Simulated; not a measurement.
# Co7Ge8Er4, PBE: a self-consistent calculation at fixed positions

Program: an electronic-structure code (development build), plane waves with its own PAW datasets. The cell is a crystal's, with a point defect. It was generated, and needn't be a real material.

## Input

Lengths are in Å, energies in eV and positions fractional. Keys for the starting density, mixing and convergence are left out.

```yaml
crystal:
  lattice:
    - [-1.935615, 1.939689, 5.134734]
    - [7.742262, 0.048201, -0.018268]
    - [0.048201, 7.808201, -0.000469]
  atoms:
    - { symbol: Co, position: [0.496392, 0.114494, 0.608953] }
    - { symbol: Co, position: [0.503634, 0.129591, 0.134351] }
    - { symbol: Co, position: [0.490785, 0.61516, 0.118692] }
    - { symbol: Co, position: [0.405774, 0.335878, 0.908091] }
    - { symbol: Co, position: [0.550126, 0.90509, 0.84026] }
    - { symbol: Co, position: [0.448294, 0.346154, 0.409299] }
    - { symbol: Co, position: [0.483991, 0.874203, 0.375359] }
    - { symbol: Ge, position: [0.741325, 0.191483, 0.290016] }
    - { symbol: Ge, position: [0.7227, 0.680585, 0.31992] }
    - { symbol: Ge, position: [0.737067, 0.189496, 0.833157] }
    - { symbol: Ge, position: [0.753147, 0.676746, 0.823405] }
    - { symbol: Ge, position: [0.223186, 0.2684, 0.194664] }
    - { symbol: Ge, position: [0.209417, 0.787319, 0.163949] }
    - { symbol: Ge, position: [0.266224, 0.341375, 0.679396] }
    - { symbol: Ge, position: [0.225516, 0.832333, 0.652953] }
    - { symbol: Er, position: [0.971529, 0.980841, 0.00159] }
    - { symbol: Er, position: [0.985176, 0.512436, 0.016434] }
    - { symbol: Er, position: [0.041484, 0.018833, 0.493838] }
    - { symbol: Er, position: [0.027619, 0.505998, 0.490612] }
kpoints:
  mp_grid: { grid: [4, 3, 3], shift: [0.0, 0.0, 0.5] }
magnetization:
  spin_polarized: false
scf:
  occupations: { method: fermi_dirac }
  lower_state_search: "off"
hamiltonian:
  pseudopotentials: { kind: paw }
  xc: pbe
basis:
  ecutwfc: 420
```

## Result

- Free energy: -118591.8842 eV per cell, -6241.6781 eV per atom (its zero depends on the PAW datasets)
- Energy extrapolated to zero smearing: -118590.6703 eV per cell
- Valence electrons: 319
- k-points at the start of the run: 19
- Spin: not polarised

Electrons near each atom are the smooth valence density's integral over a sphere (radii in Å: Co 1.39, Ge 1.40, Er 1.40). The spheres may overlap, only waves up to 11 Å⁻¹ are summed, and the values aren't ionic charges.

| Atom | Electrons |
|---|---|
| Co 1 | 17.02 |
| Co 2 | 17.35 |
| Co 3 | 16.88 |
| Co 4 | 17.12 |
| Co 5 | 16.89 |
| Co 6 | 17.26 |
| Co 7 | 17.07 |
| Ge 8 | 13.65 |
| Ge 9 | 13.21 |
| Ge 10 | 13.49 |
| Ge 11 | 13.25 |
| Ge 12 | 13.72 |
| Ge 13 | 13.30 |
| Ge 14 | 13.62 |
| Ge 15 | 13.60 |
| Er 16 | 20.08 |
| Er 17 | 20.14 |
| Er 18 | 20.22 |
| Er 19 | 20.05 |

Long-wave Fourier components of the smooth valence density, as its integral over the cell times exp(-iG·r), in electrons:

| h k l | d, Å | Re | Im |
|---|---|---|---|
| 0 0 1 | 7.298 | 8.76 | -17.1 |
| 0 1 0 | 7.232 | 17.2 | -16.5 |
| 0 1 1 | 5.532 | -4.90 | 17.6 |
| 1 0 1 | 5.145 | -4.74 | 24.1 |
| 1 -1 0 | 5.138 | -4.33 | -12.2 |
| 1 0 0 | 5.130 | -27.0 | -13.5 |
| 1 -1 1 | 4.829 | 13.3 | 5.76 |
| 0 1 -1 | 4.816 | -13.0 | -2.93 |
| 1 -1 -1 | 3.768 | 7.19 | 10.2 |
| 1 1 1 | 3.755 | -6.26 | -5.16 |
| 0 0 2 | 3.649 | 20.9 | 6.43 |
| 1 0 2 | 3.649 | -0.22 | -28.2 |
| 1 0 -1 | 3.633 | 0.62 | 11.6 |
| 1 -2 0 | 3.627 | 0.06 | 10.9 |

This state isn't known to be the ground state.
